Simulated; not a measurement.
# O2Co2, HSE06: a self-consistent calculation at fixed positions

Program: an electronic-structure code (development build), plane waves with its own PAW datasets. The cell is a known structure type with other elements put in, at an estimated volume. It was generated, and needn't be a real material.

## Input

Lengths are in Å, energies in eV and positions fractional. Keys for the starting density, mixing and convergence are left out.

```yaml
crystal:
  lattice:
    - [2.883056, 0.0, 0.0]
    - [0.0, 2.883056, 0.0]
    - [0.0, 0.0, 5.069214]
  atoms:
    - { symbol: O, position: [0.0, 0.0, 0.25] }
    - { symbol: O, position: [0.0, 0.0, 0.75] }
    - { symbol: Co, position: [0.5, 0.0, 0.0], spin: 3.0 }
    - { symbol: Co, position: [0.0, 0.5, 0.5], spin: -3.0 }
kpoints:
  mp_grid: { grid: [6, 6, 4], shift: [0, 0, 0] }
magnetization:
  spin_polarized: true
scf:
  occupations: { method: gaussian, width: 0.029 }
hamiltonian:
  pseudopotentials: { kind: paw }
  xc: hse06
basis:
  ecutwfc: 420
```

## Result

- Free energy: -11382.5997 eV per cell, -2845.6499 eV per atom (its zero depends on the PAW datasets)
- Energy extrapolated to zero smearing: -11382.5997 eV per cell
- Valence electrons: 46
- k-points at the start of the run: 48
- Spin: collinear
- Total spin moment of the cell: about 0.0 μB

Electrons near each atom are the smooth valence density's integral over a sphere (radii in Å: O 0.95, Co 1.39). The spheres may overlap, only waves up to 11 Å⁻¹ are summed, and the values aren't ionic charges. The spin moments are the program's own, from other spheres that don't overlap.

| Atom | Electrons | Spin moment, μB |
|---|---|---|
| O 1 | 5.86 | 0.00 |
| O 2 | 5.86 | 0.00 |
| Co 3 | 17.13 | 2.48 |
| Co 4 | 17.13 | -2.48 |

Long-wave Fourier components of the smooth valence density, as its integral over the cell times exp(-iG·r), in electrons:

| h k l | d, Å | Re | Im |
|---|---|---|---|
| 0 1 0 | 2.883 | 8.75 | 0.00 |
| 1 0 0 | 2.883 | 8.75 | 0.00 |
| 0 0 2 | 2.535 | 14.7 | 0.00 |
| 0 1 1 | 2.506 | 22.6 | 0.00 |
| 0 1 -1 | 2.506 | 22.6 | 0.00 |
| 1 0 1 | 2.506 | -22.6 | 0.00 |
| 1 0 -1 | 2.506 | -22.6 | 0.00 |
| 1 1 0 | 2.039 | -13.2 | 0.00 |
| 1 -1 0 | 2.039 | -13.2 | 0.00 |
| 0 1 2 | 1.904 | -5.73 | 0.00 |
| 0 1 -2 | 1.904 | -5.69 | 0.00 |
| 1 0 2 | 1.904 | -5.69 | 0.00 |
| 1 0 -2 | 1.904 | -5.73 | 0.00 |
| 1 1 1 | 1.891 | 0.05 | 0.00 |

This state isn't known to be the ground state. A hybrid can settle in a wrong state on a partly filled d or f shell, so these values are doubtful.
